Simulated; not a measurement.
# Ge6Yb10, r2SCAN: a self-consistent calculation at fixed positions

Program: an electronic-structure code (development build), plane waves with its own PAW datasets. The cell matches entry 1533952 of the Crystallography Open Database, at 0.972 times its volume per atom.

## Input

Lengths are in Å, energies in eV and positions fractional. Keys for the starting density, mixing and convergence are left out.

```yaml
crystal:
  lattice:
    - [4.16724, 7.21787, 0.0]
    - [-4.16724, 7.21787, 0.0]
    - [0.0, 0.0, 6.413577]
  atoms:
    - { symbol: Ge, position: [0.6073, 0.3927, 0.25] }
    - { symbol: Ge, position: [0.6073, 0.0, 0.75] }
    - { symbol: Ge, position: [0.0, 0.6073, 0.25] }
    - { symbol: Ge, position: [0.3927, 0.6073, 0.75] }
    - { symbol: Ge, position: [0.3927, 0.0, 0.25] }
    - { symbol: Ge, position: [0.0, 0.3927, 0.75] }
    - { symbol: Yb, position: [0.3333, 0.3334, 0.0] }
    - { symbol: Yb, position: [0.6666, 0.6667, 0.5] }
    - { symbol: Yb, position: [0.6667, 0.6666, 0.0] }
    - { symbol: Yb, position: [0.3334, 0.3333, 0.5] }
    - { symbol: Yb, position: [0.252, 0.748, 0.25] }
    - { symbol: Yb, position: [0.252, 0.0, 0.75] }
    - { symbol: Yb, position: [0.0, 0.252, 0.25] }
    - { symbol: Yb, position: [0.748, 0.252, 0.75] }
    - { symbol: Yb, position: [0.748, 0.0, 0.25] }
    - { symbol: Yb, position: [0.0, 0.748, 0.75] }
kpoints:
  mp_grid: { grid: [3, 3, 3], shift: [0.0, 0.0, 0.5] }
magnetization:
  spin_polarized: false
scf:
  occupations: { method: fermi_dirac, width: 0.1379 }
  lower_state_search: standard
hamiltonian:
  pseudopotentials: { kind: paw }
  xc: r2scan
basis:
  ecutwfc: 500
```

## Result

- Free energy: -163888.7672 eV per cell, -10243.0479 eV per atom (its zero depends on the PAW datasets)
- Energy extrapolated to zero smearing: -163887.6184 eV per cell
- Valence electrons: 324
- k-points at the start of the run: 10
- Spin: not polarised

Electrons near each atom are the smooth valence density's integral over a sphere (radii in Å: Ge 1.40, Yb 1.40). The spheres may overlap, only waves up to 11 Å⁻¹ are summed, and the values aren't ionic charges.

| Atom | Electrons |
|---|---|
| Ge 1 | 13.13 |
| Ge 2 | 13.13 |
| Ge 3 | 13.13 |
| Ge 4 | 13.13 |
| Ge 5 | 13.13 |
| Ge 6 | 13.13 |
| Yb 7 | 22.10 |
| Yb 8 | 22.10 |
| Yb 9 | 22.10 |
| Yb 10 | 22.10 |
| Yb 11 | 21.98 |
| Yb 12 | 21.98 |
| Yb 13 | 21.98 |
| Yb 14 | 21.98 |
| Yb 15 | 21.98 |
| Yb 16 | 21.98 |

Long-wave Fourier components of the smooth valence density, as its integral over the cell times exp(-iG·r), in electrons:

| h k l | d, Å | Re | Im |
|---|---|---|---|
| 0 1 0 | 7.218 | -15.9 | 0.00 |
| 1 0 0 | 7.218 | -15.9 | 0.00 |
| 1 1 0 | 7.218 | -15.8 | 0.00 |
| 0 1 1 | 4.794 | -0.02 | 0.00 |
| 0 1 -1 | 4.794 | -0.02 | 0.00 |
| 1 0 1 | 4.794 | 0.02 | 0.00 |
| 1 0 -1 | 4.794 | 0.02 | 0.00 |
| 1 -1 0 | 4.167 | 6.71 | 0.00 |
| 1 2 0 | 4.167 | 6.71 | 0.00 |
| 2 1 0 | 4.167 | 6.71 | 0.00 |
| 0 2 0 | 3.609 | -41.5 | 0.00 |
| 2 0 0 | 3.609 | -41.5 | 0.00 |
| 2 2 0 | 3.609 | -41.5 | 0.00 |
| 1 -1 1 | 3.494 | 24.9 | 0.00 |

This state isn't known to be the ground state.
